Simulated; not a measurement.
# Fe4Cr4P4, a composed functional +U: a self-consistent calculation at fixed positions

Program: an electronic-structure code (development build), plane waves with its own PAW datasets. The cell is strained, with displaced atoms. It was generated, and needn't be a real material.

## Input

Lengths are in Å, energies in eV and positions fractional. Keys for the starting density, mixing and convergence are left out.

```yaml
crystal:
  lattice:
    - [5.780022, -0.005013, 0.043443]
    - [-0.003067, 3.657319, -0.006971]
    - [0.049588, -0.013005, 6.562937]
  atoms:
    - { symbol: Fe, position: [0.133532, 0.254833, 0.567131] }
    - { symbol: Fe, position: [0.350737, 0.728081, 0.060868] }
    - { symbol: Fe, position: [0.639237, 0.265488, 0.941021] }
    - { symbol: Fe, position: [0.854992, 0.745331, 0.439845] }
    - { symbol: Cr, position: [0.02383, 0.243788, 0.179346] }
    - { symbol: Cr, position: [0.473598, 0.772591, 0.672585] }
    - { symbol: Cr, position: [0.537707, 0.248552, 0.328484] }
    - { symbol: Cr, position: [0.984328, 0.736135, 0.835418] }
    - { symbol: P, position: [0.759259, 0.247184, 0.630161] }
    - { symbol: P, position: [0.743336, 0.749475, 0.11716] }
    - { symbol: P, position: [0.256115, 0.221585, 0.868269] }
    - { symbol: P, position: [0.238518, 0.705684, 0.357393] }
kpoints:
  mp_grid: { grid: [3, 5, 3], shift: [0.0, 0.0, 0.5] }
magnetization:
  spin_polarized: false
scf:
  occupations: { method: gaussian, width: 0.0157 }
  lower_state_search: "off"
hamiltonian:
  pseudopotentials: { kind: paw }
  xc:
    exchange: { pbe: { weight: 1.0, kappa: 0.902, mu: 0.1207 } }
    correlation: pbesol
  hubbard:
    projectors: all-electron-ortho-atomic
    sites: [{ species: Fe, l: d, u_eff: 3.64 }]
basis:
  ecutwfc: 420
```

## Result

- Free energy: -34137.2374 eV per cell, -2844.7698 eV per atom (its zero depends on the PAW datasets)
- Energy extrapolated to zero smearing: -34137.2367 eV per cell
- Valence electrons: 140
- k-points at the start of the run: 23
- Spin: not polarised

Electrons near each atom are the smooth valence density's integral over a sphere (radii in Å: Fe 1.40, Cr 1.40, P 1.39). The spheres may overlap, only waves up to 11 Å⁻¹ are summed, and the values aren't ionic charges.

| Atom | Electrons |
|---|---|
| Fe 1 | 16.63 |
| Fe 2 | 16.71 |
| Fe 3 | 16.66 |
| Fe 4 | 16.57 |
| Cr 5 | 13.67 |
| Cr 6 | 13.59 |
| Cr 7 | 13.59 |
| Cr 8 | 13.72 |
| P 9 | 5.46 |
| P 10 | 5.41 |
| P 11 | 5.47 |
| P 12 | 5.46 |

Eigenvalues of the Hubbard occupation matrices (for one spin):

- Fe 1 3d: 0.59 0.69 0.72 0.73 0.84
- Fe 2 3d: 0.60 0.69 0.73 0.75 0.84
- Fe 3 3d: 0.59 0.68 0.73 0.74 0.84
- Fe 4 3d: 0.59 0.69 0.72 0.73 0.84

Long-wave Fourier components of the smooth valence density, as its integral over the cell times exp(-iG·r), in electrons:

| h k l | d, Å | Re | Im |
|---|---|---|---|
| 0 0 1 | 6.562 | 0.71 | -0.03 |
| 1 0 0 | 5.779 | 1.23 | 0.34 |
| 1 0 1 | 4.370 | -9.38 | -1.90 |
| 1 0 -1 | 4.305 | -12.2 | -1.58 |
| 0 1 0 | 3.657 | -2.89 | -0.25 |
| 0 0 2 | 3.281 | 11.9 | 0.09 |
| 0 1 -1 | 3.200 | 8.13 | -0.08 |
| 0 1 1 | 3.189 | -12.9 | 1.91 |
| 1 -1 0 | 3.093 | -2.47 | 0.31 |
| 1 1 0 | 3.088 | 1.05 | 0.27 |
| 2 0 0 | 2.890 | 18.7 | -2.82 |
| 1 0 2 | 2.872 | -23.3 | 1.31 |
| 1 0 -2 | 2.835 | 22.8 | 1.49 |
| 1 -1 1 | 2.810 | -21.8 | -3.31 |

This state isn't known to be the ground state.
